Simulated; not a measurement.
# Ca4S8Zr, a composed functional: a self-consistent calculation at fixed positions

Program: an electronic-structure code (development build), plane waves with its own PAW datasets. The cell is a slab in vacuum. It was generated, and needn't be a real material.

## Input

Lengths are in Å, energies in eV and positions fractional. Keys for the starting density, mixing and convergence are left out.

```yaml
crystal:
  lattice:
    - [7.529178, 0.0, 0.0]
    - [-3.793601, 6.505311, 0.0]
    - [0.0, 0.0, 21.653288]
  atoms:
    - { symbol: Ca, position: [0.173859, 0.455942, 0.40471686] }
    - { symbol: Ca, position: [0.567599, 0.828749, 0.39255008] }
    - { symbol: Ca, position: [0.560564, 0.422278, 0.395682] }
    - { symbol: Ca, position: [0.44363, 0.6012, 0.50993742] }
    - { symbol: S, position: [0.777292, 0.757057, 0.45809106] }
    - { symbol: S, position: [0.244393, 0.229934, 0.46164413] }
    - { symbol: S, position: [0.246198, 0.779117, 0.45554076] }
    - { symbol: S, position: [0.076903, 0.914753, 0.58933901] }
    - { symbol: S, position: [0.140361, 0.400423, 0.60744992] }
    - { symbol: S, position: [0.606835, 0.868029, 0.60419503] }
    - { symbol: S, position: [0.606325, 0.44826, 0.59636462] }
    - { symbol: S, position: [0.775577, 0.24206, 0.44337337] }
    - { symbol: Zr, position: [0.745135, 0.226112, 0.57105227] }
kpoints:
  mp_grid: { grid: [3, 3, 1], shift: [0.5, 0.5, 0.0] }
magnetization:
  spin_polarized: false
scf:
  occupations: { method: fermi_dirac, width: 0.0195 }
  lower_state_search: "off"
hamiltonian:
  pseudopotentials: { kind: paw }
  xc: { exchange: r2scan, correlation: pbe }
efield:
  axis: 3
  dipole_correction: true
basis:
  ecutwfc: 500
```

## Result

- Free energy: -18731.8326 eV per cell, -1440.9102 eV per atom (its zero depends on the PAW datasets)
- Energy extrapolated to zero smearing: -18731.8205 eV per cell
- Valence electrons: 100
- k-points at the start of the run: 5
- Spin: not polarised

Electrons near each atom are the smooth valence density's integral over a sphere (radii in Å: Ca 1.40, S 1.32, Zr 1.40). The spheres may overlap, only waves up to 11 Å⁻¹ are summed, and the values aren't ionic charges.

| Atom | Electrons |
|---|---|
| Ca 1 | 8.84 |
| Ca 2 | 8.74 |
| Ca 3 | 8.65 |
| Ca 4 | 8.76 |
| S 5 | 5.45 |
| S 6 | 5.42 |
| S 7 | 5.34 |
| S 8 | 4.67 |
| S 9 | 5.02 |
| S 10 | 5.19 |
| S 11 | 5.19 |
| S 12 | 5.33 |
| Zr 13 | 9.76 |

Long-wave Fourier components of the smooth valence density, as its integral over the cell times exp(-iG·r), in electrons:

| h k l | d, Å | Re | Im |
|---|---|---|---|
| 0 0 1 | 21.653 | -86.1 | -4.58 |
| 0 0 2 | 10.827 | 50.8 | 8.06 |
| 0 0 3 | 7.218 | -9.94 | -9.67 |
| 1 -1 0 | 6.529 | 3.11 | 19.0 |
| 0 1 0 | 6.505 | -16.0 | -1.66 |
| 1 0 0 | 6.504 | -18.0 | 5.73 |
| 1 -1 1 | 6.251 | 0.44 | -18.7 |
| 1 -1 -1 | 6.251 | -5.87 | -13.3 |
| 0 1 1 | 6.230 | 17.3 | 6.43 |
| 0 1 -1 | 6.230 | 9.94 | -3.87 |
| 1 0 1 | 6.229 | 11.4 | 1.12 |
| 1 0 -1 | 6.229 | 19.0 | -10.2 |
| 1 -1 2 | 5.591 | -3.21 | 13.2 |
| 1 -1 -2 | 5.591 | 7.09 | 4.13 |

This state isn't known to be the ground state.
